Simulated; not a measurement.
# Te8Ti8, PBE: a self-consistent calculation at fixed positions

Program: an electronic-structure code (development build), plane waves with its own PAW datasets. The cell is a crystal's, with a point defect. It was generated, and needn't be a real material.

## Input

Lengths are in Å, energies in eV and positions fractional. Keys for the starting density, mixing and convergence are left out.

```yaml
crystal:
  lattice:
    - [3.984482, 0.000386, -6.641556]
    - [-3.894305, 6.566107, 0.053708]
    - [3.859725, 0.031713, 6.566698]
  atoms:
    - { symbol: Te, position: [0.96445, 0.319343, 0.239471] }
    - { symbol: Ti, position: [0.042361, 0.813468, 0.29511] }
    - { symbol: Te, position: [0.579285, 0.391952, 0.806489] }
    - { symbol: Te, position: [0.52332, 0.825909, 0.828184] }
    - { symbol: Te, position: [0.441711, 0.121942, 0.206069] }
    - { symbol: Te, position: [0.416345, 0.691825, 0.185145] }
    - { symbol: Te, position: [0.009238, 0.15924, 0.760251] }
    - { symbol: Te, position: [0.011886, 0.680596, 0.760741] }
    - { symbol: Te, position: [0.015008, 0.979302, 0.984693] }
    - { symbol: Ti, position: [0.049894, 0.530671, 0.011313] }
    - { symbol: Ti, position: [0.510893, 0.010923, 0.52672] }
    - { symbol: Ti, position: [0.510313, 0.525853, 0.563692] }
    - { symbol: Ti, position: [0.27085, 0.023827, 0.791163] }
    - { symbol: Ti, position: [0.2601, 0.48383, 0.742276] }
    - { symbol: Ti, position: [0.679824, 0.966933, 0.212146] }
    - { symbol: Ti, position: [0.715267, 0.466829, 0.207504] }
kpoints:
  mp_grid: { grid: [3, 3, 3], shift: [0.5, 0.0, 0.0] }
magnetization:
  spin_polarized: false
scf:
  occupations: { method: fermi_dirac }
  lower_state_search: "off"
hamiltonian:
  pseudopotentials: { kind: paw }
  xc: pbe
basis:
  ecutwfc: 420
```

## Result

- Free energy: -75827.7494 eV per cell, -4739.2343 eV per atom (its zero depends on the PAW datasets)
- Energy extrapolated to zero smearing: -75827.4169 eV per cell
- Valence electrons: 224
- k-points at the start of the run: 14
- Spin: not polarised

Electrons near each atom are the smooth valence density's integral over a sphere (radii in Å: Te 1.40, Ti 1.40). The spheres may overlap, only waves up to 11 Å⁻¹ are summed, and the values aren't ionic charges.

| Atom | Electrons |
|---|---|
| Te 1 | 14.31 |
| Ti 2 | 10.76 |
| Te 3 | 14.58 |
| Te 4 | 14.55 |
| Te 5 | 14.55 |
| Te 6 | 14.63 |
| Te 7 | 14.50 |
| Te 8 | 14.54 |
| Te 9 | 14.59 |
| Ti 10 | 11.54 |
| Ti 11 | 10.86 |
| Ti 12 | 11.15 |
| Ti 13 | 11.20 |
| Ti 14 | 11.11 |
| Ti 15 | 11.47 |
| Ti 16 | 11.04 |

Long-wave Fourier components of the smooth valence density, as its integral over the cell times exp(-iG·r), in electrons:

| h k l | d, Å | Re | Im |
|---|---|---|---|
| 1 0 -1 | 6.603 | 0.26 | -6.76 |
| 0 1 0 | 6.582 | 3.97 | 7.25 |
| 1 0 0 | 6.053 | -5.44 | -9.07 |
| 1 -1 0 | 6.030 | -10.4 | -0.06 |
| 0 0 1 | 5.986 | 31.8 | 9.46 |
| 0 1 -1 | 5.939 | 6.01 | 11.0 |
| 1 -1 -1 | 4.673 | -2.63 | -22.5 |
| 1 1 -1 | 4.650 | 5.76 | -14.8 |
| 1 -1 1 | 3.921 | 1.27 | 22.4 |
| 2 -1 -1 | 3.713 | 4.28 | -2.71 |
| 2 0 -1 | 3.713 | -10.1 | -13.1 |
| 1 1 0 | 3.695 | 6.17 | -9.86 |
| 0 1 1 | 3.685 | 1.36 | -1.99 |
| 1 -2 0 | 3.679 | 5.09 | 5.27 |

This state isn't known to be the ground state.
